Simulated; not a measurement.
# O8MoRb3, a composed functional: a self-consistent calculation at fixed positions

Program: an electronic-structure code (development build), plane waves with its own PAW datasets. The cell is a known structure type with other elements put in, at an estimated volume. It was generated, and needn't be a real material.

## Input

Lengths are in Å, energies in eV and positions fractional. Keys for the starting density, mixing and convergence are left out.

```yaml
crystal:
  lattice:
    - [-3.528426, 3.528426, 4.033201]
    - [3.528426, -3.528426, 4.033201]
    - [3.528426, 3.528426, -4.033201]
  atoms:
    - { symbol: O, position: [0.339, 0.339, 0.272] }
    - { symbol: O, position: [0.661, 0.933, 0.0] }
    - { symbol: O, position: [0.067, 0.067, 0.728] }
    - { symbol: O, position: [0.933, 0.661, 0.0] }
    - { symbol: Mo, position: [0.0, 0.0, 0.0] }
    - { symbol: Rb, position: [0.5, 0.5, 0.0] }
    - { symbol: O, position: [0.272, 0.272, 0.428] }
    - { symbol: O, position: [0.728, 0.156, 0.0] }
    - { symbol: O, position: [0.844, 0.844, 0.572] }
    - { symbol: O, position: [0.156, 0.728, 0.0] }
    - { symbol: Rb, position: [0.75, 0.25, 0.5] }
    - { symbol: Rb, position: [0.25, 0.75, 0.5] }
kpoints:
  mp_grid: { grid: [4, 4, 4], shift: [0.0, 0.0, 0.0] }
magnetization:
  spin_polarized: false
scf:
  occupations: { method: gaussian, width: 0.0158 }
  lower_state_search: "off"
hamiltonian:
  pseudopotentials: { kind: paw }
  xc: { exchange: { rpw86: 0.16, slater: 0.84 }, correlation: lyp }
basis:
  ecutwfc: 420
```

## Result

- Free energy: -18705.3920 eV per cell, -1558.7827 eV per atom (its zero depends on the PAW datasets)
- Energy extrapolated to zero smearing: -18705.3902 eV per cell
- Valence electrons: 89
- k-points at the start of the run: 13
- Spin: not polarised

Electrons near each atom are the smooth valence density's integral over a sphere (radii in Å: O 0.95, Mo 1.40, Rb 1.40). The spheres may overlap, only waves up to 11 Å⁻¹ are summed, and the values aren't ionic charges.

| Atom | Electrons |
|---|---|
| O 1 | 5.70 |
| O 2 | 5.70 |
| O 3 | 5.70 |
| O 4 | 5.70 |
| Mo 5 | 12.65 |
| Rb 6 | 7.46 |
| O 7 | 5.67 |
| O 8 | 5.67 |
| O 9 | 5.67 |
| O 10 | 5.67 |
| Rb 11 | 7.47 |
| Rb 12 | 7.47 |

Long-wave Fourier components of the smooth valence density, as its integral over the cell times exp(-iG·r), in electrons:

| h k l | d, Å | Re | Im |
|---|---|---|---|
| 0 1 0 | 5.311 | 13.0 | 0.00 |
| 0 1 -1 | 5.311 | 13.0 | 0.00 |
| 1 0 0 | 5.311 | 13.0 | 0.00 |
| 1 0 -1 | 5.311 | 13.0 | 0.00 |
| 0 0 1 | 4.990 | 14.6 | 0.00 |
| 1 -1 0 | 4.990 | 14.6 | 0.00 |
| 1 1 -1 | 4.033 | 2.27 | 0.00 |
| 1 -1 1 | 3.528 | 3.97 | 0.00 |
| 1 -1 -1 | 3.528 | 3.97 | 0.00 |
| 0 2 -1 | 3.137 | 15.2 | -16.7 |
| 1 1 0 | 3.137 | 15.2 | 16.7 |
| 1 1 -2 | 3.137 | 15.2 | 16.7 |
| 2 0 -1 | 3.137 | 15.2 | -16.7 |
| 0 1 1 | 2.939 | -0.29 | 14.7 |

This state isn't known to be the ground state.
